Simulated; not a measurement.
# N8Be4Si4, a composed functional: a self-consistent calculation at fixed positions

Program: an electronic-structure code (development build), plane waves with its own PAW datasets. The cell is a crystal's, with a point defect. It was generated, and needn't be a real material.

## Input

Lengths are in Å, energies in eV and positions fractional. Keys for the starting density, mixing and convergence are left out.

```yaml
crystal:
  lattice:
    - [5.119067, 0.079019, 0.062397]
    - [0.091244, 5.946735, -0.085294]
    - [0.058598, -0.069369, 4.623602]
  atoms:
    - { symbol: "N", position: [0.075968, 0.138488, 0.354284] }
    - { symbol: "N", position: [0.900297, 0.845263, 0.907264] }
    - { symbol: "N", position: [0.445321, 0.621491, 0.934629] }
    - { symbol: "N", position: [0.553065, 0.373828, 0.382194] }
    - { symbol: Be, position: [0.084532, 0.605752, 0.99827] }
    - { symbol: Be, position: [0.91971, 0.372418, 0.475165] }
    - { symbol: Si, position: [0.448283, 0.132109, 0.527267] }
    - { symbol: Be, position: [0.553739, 0.87739, 0.022881] }
    - { symbol: "N", position: [0.108639, 0.600827, 0.396519] }
    - { symbol: "N", position: [0.920332, 0.373138, 0.868626] }
    - { symbol: "N", position: [0.402261, 0.149229, 0.822506] }
    - { symbol: "N", position: [0.58315, 0.874847, 0.373533] }
    - { symbol: Si, position: [0.09331, 0.107772, 0.005975] }
    - { symbol: Si, position: [0.918281, 0.88653, 0.462439] }
    - { symbol: Be, position: [0.422292, 0.621779, 0.551406] }
    - { symbol: Si, position: [0.603861, 0.370817, 0.99685] }
kpoints:
  mp_grid: { grid: [4, 3, 4], shift: [0.5, 0.5, 0.5] }
magnetization:
  spin_polarized: false
scf:
  occupations: { method: fermi_dirac, width: 0.0588 }
  lower_state_search: "off"
hamiltonian:
  pseudopotentials: { kind: paw }
  xc:
    exchange: { pbe: { weight: 1.0, kappa: 0.898, mu: 0.1562 } }
    correlation: pbesol
basis:
  ecutwfc: 420
```

## Result

- Free energy: -5936.1233 eV per cell, -371.0077 eV per atom (its zero depends on the PAW datasets)
- Energy extrapolated to zero smearing: -5936.1233 eV per cell
- Valence electrons: 64
- k-points at the start of the run: 24
- Spin: not polarised

Electrons near each atom are the smooth valence density's integral over a sphere (radii in Å: N 1.02, Be 1.31, Si 1.40). The spheres may overlap, only waves up to 11 Å⁻¹ are summed, and the values aren't ionic charges.

| Atom | Electrons |
|---|---|
| N 1 | 5.34 |
| N 2 | 4.94 |
| N 3 | 5.17 |
| N 4 | 5.22 |
| Be 5 | 3.06 |
| Be 6 | 3.27 |
| Si 7 | 6.59 |
| Be 8 | 3.33 |
| N 9 | 4.98 |
| N 10 | 5.17 |
| N 11 | 5.57 |
| N 12 | 5.21 |
| Si 13 | 5.22 |
| Si 14 | 4.51 |
| Be 15 | 2.99 |
| Si 16 | 5.43 |

Long-wave Fourier components of the smooth valence density, as the integral over the cell of the density times exp(-iG·r), in electrons:

| h k l | d, Å | Re | Im |
|---|---|---|---|
| 0 1 0 | 5.943 | -0.17 | -2.75 |
| 1 0 0 | 5.116 | -1.18 | -0.15 |
| 0 0 1 | 4.621 | 0.23 | -1.03 |
| 1 1 0 | 3.939 | -0.91 | 1.03 |
| 1 -1 0 | 3.818 | 2.90 | -0.01 |
| 0 1 -1 | 3.702 | -2.97 | 1.69 |
| 0 1 1 | 3.596 | -0.09 | 0.90 |
| 1 0 1 | 3.474 | 0.49 | 0.85 |
| 1 0 -1 | 3.386 | 1.19 | 1.99 |
| 1 -1 1 | 3.001 | 5.82 | -0.84 |
| 1 1 -1 | 2.998 | 1.98 | -0.39 |
| 1 1 1 | 2.997 | 1.88 | -4.88 |
| 0 2 0 | 2.971 | -1.52 | -0.02 |
| 1 -1 -1 | 2.890 | -0.86 | 1.15 |

This state isn't known to be the ground state.
